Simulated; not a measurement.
# La2Au4, PBE: a self-consistent calculation at fixed positions

Program: an electronic-structure code (development build), plane waves with its own PAW datasets. The cell is a known structure type with other elements put in, at an estimated volume, with no exact symmetry. It was generated, and needn't be a real material.

## Input

Lengths are in Å, energies in eV and positions fractional. Keys for the starting density, mixing and convergence are left out.

```yaml
crystal:
  lattice:
    - [-0.01641636, 3.93611813, 3.98098039]
    - [3.96916473, 0.08165202, 3.88291301]
    - [4.06652211, 3.93540812, -0.01570635]
  atoms:
    - { symbol: La, position: [0.007094, 0.010453, 0.015428] }
    - { symbol: La, position: [0.198943, 0.238307, 0.309729] }
    - { symbol: Au, position: [0.601257, 0.665932, 0.593017] }
    - { symbol: Au, position: [0.127397, 0.607402, 0.651719] }
    - { symbol: Au, position: [0.63408, 0.617709, 0.13498] }
    - { symbol: Au, position: [0.601823, 0.127678, 0.639923] }
kpoints:
  mp_grid: { grid: [4, 4, 4], shift: [0.5, 0.5, 0.0] }
magnetization:
  spin_polarized: false
scf:
  occupations: { method: fermi_dirac }
  lower_state_search: "off"
hamiltonian:
  pseudopotentials: { kind: paw }
  xc: pbe
basis:
  ecutwfc: 420
```

## Result

- Free energy: -65099.8846 eV per cell, -10849.9808 eV per atom (its zero depends on the PAW datasets)
- Energy extrapolated to zero smearing: -65099.7953 eV per cell
- Valence electrons: 98
- k-points at the start of the run: 32
- Spin: not polarised

Electrons near each atom are the smooth valence density's integral over a sphere (radii in Å: La 1.40, Au 1.40). The spheres may overlap, only waves up to 11 Å⁻¹ are summed, and the values aren't ionic charges.

| Atom | Electrons |
|---|---|
| La 1 | 8.32 |
| La 2 | 8.36 |
| Au 3 | 18.05 |
| Au 4 | 18.03 |
| Au 5 | 18.02 |
| Au 6 | 18.04 |

Long-wave Fourier components of the smooth valence density, as its integral over the cell times exp(-iG·r), in electrons:

| h k l | d, Å | Re | Im |
|---|---|---|---|
| 1 0 0 | 4.607 | -15.1 | 11.9 |
| 0 0 1 | 4.604 | -17.0 | 14.2 |
| 1 1 1 | 4.584 | -17.3 | -14.0 |
| 0 1 0 | 4.458 | -12.9 | 14.7 |
| 0 1 1 | 4.024 | 0.37 | 0.78 |
| 1 1 0 | 3.938 | -4.50 | -3.04 |
| 1 0 1 | 3.894 | 9.80 | 0.04 |
| 1 0 -1 | 2.856 | 6.13 | 2.82 |
| 1 1 2 | 2.828 | 6.88 | -7.30 |
| 2 1 1 | 2.799 | 6.72 | -0.85 |
| 1 2 1 | 2.775 | 6.79 | 1.13 |
| 1 -1 0 | 2.769 | 6.03 | 3.69 |
| 0 1 -1 | 2.740 | 4.85 | -2.25 |
| 0 1 2 | 2.443 | 17.1 | 14.9 |

This state isn't known to be the ground state.
